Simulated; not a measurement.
# Ca3Ti, RPBE: a self-consistent calculation at fixed positions

Program: an electronic-structure code (development build), plane waves with its own PAW datasets. The cell is a known structure type with other elements put in, then strained and with its atoms displaced. It was generated, and needn't be a real material.

## Input

Lengths are in Å, energies in eV and positions fractional. Keys for the starting density, mixing and convergence are left out.

```yaml
crystal:
  lattice:
    - [4.266117, -0.013419, -0.055574]
    - [-0.013419, 4.402849, -0.073165]
    - [-0.055574, -0.073165, 4.508233]
  atoms:
    - { symbol: Ca, position: [0.996227, 0.481277, 0.492692] }
    - { symbol: Ca, position: [0.506279, 0.001042, 0.505401] }
    - { symbol: Ca, position: [0.495858, 0.503748, 0.999097] }
    - { symbol: Ti, position: [0.013193, 0.991929, 0.996934] }
kpoints:
  mp_grid: { grid: [4, 4, 4], shift: [0.0, 0.0, 0.5] }
magnetization:
  spin_polarized: false
scf:
  occupations: { method: methfessel_paxton, width: 0.1219 }
  lower_state_search: "off"
hamiltonian:
  pseudopotentials: { kind: paw }
  xc: rpbe
basis:
  ecutwfc: 420
```

## Result

- Free energy: -7962.4664 eV per cell, -1990.6166 eV per atom (its zero depends on the PAW datasets)
- Energy extrapolated to zero smearing: -7962.4675 eV per cell
- Valence electrons: 42
- k-points at the start of the run: 32
- Spin: not polarised

Electrons near each atom are the smooth valence density's integral over a sphere (radii in Å: Ca 1.40, Ti 1.40). The spheres may overlap, only waves up to 11 Å⁻¹ are summed, and the values aren't ionic charges.

| Atom | Electrons |
|---|---|
| Ca 1 | 8.80 |
| Ca 2 | 8.81 |
| Ca 3 | 8.81 |
| Ti 4 | 10.85 |

Long-wave Fourier components of the smooth valence density, as its integral over the cell times exp(-iG·r), in electrons:

| h k l | d, Å | Re | Im |
|---|---|---|---|
| 0 0 1 | 4.505 | 1.99 | 0.14 |
| 0 1 0 | 4.401 | 2.01 | -0.27 |
| 1 0 0 | 4.265 | 1.92 | -0.50 |
| 0 1 -1 | 3.201 | 1.69 | 0.66 |
| 1 0 -1 | 3.138 | 1.65 | -0.78 |
| 0 1 1 | 3.098 | 1.56 | 1.74 |
| 1 -1 0 | 3.073 | 1.60 | 0.02 |
| 1 0 1 | 3.059 | 1.63 | -1.43 |
| 1 1 0 | 3.052 | 1.70 | -0.75 |
| 1 1 -1 | 2.577 | 20.9 | 0.06 |
| 1 -1 1 | 2.544 | 20.6 | -1.01 |
| 1 -1 -1 | 2.533 | 20.5 | -1.41 |
| 1 1 1 | 2.480 | 20.1 | 0.46 |
| 0 0 2 | 2.253 | 18.3 | 0.36 |

This state isn't known to be the ground state.
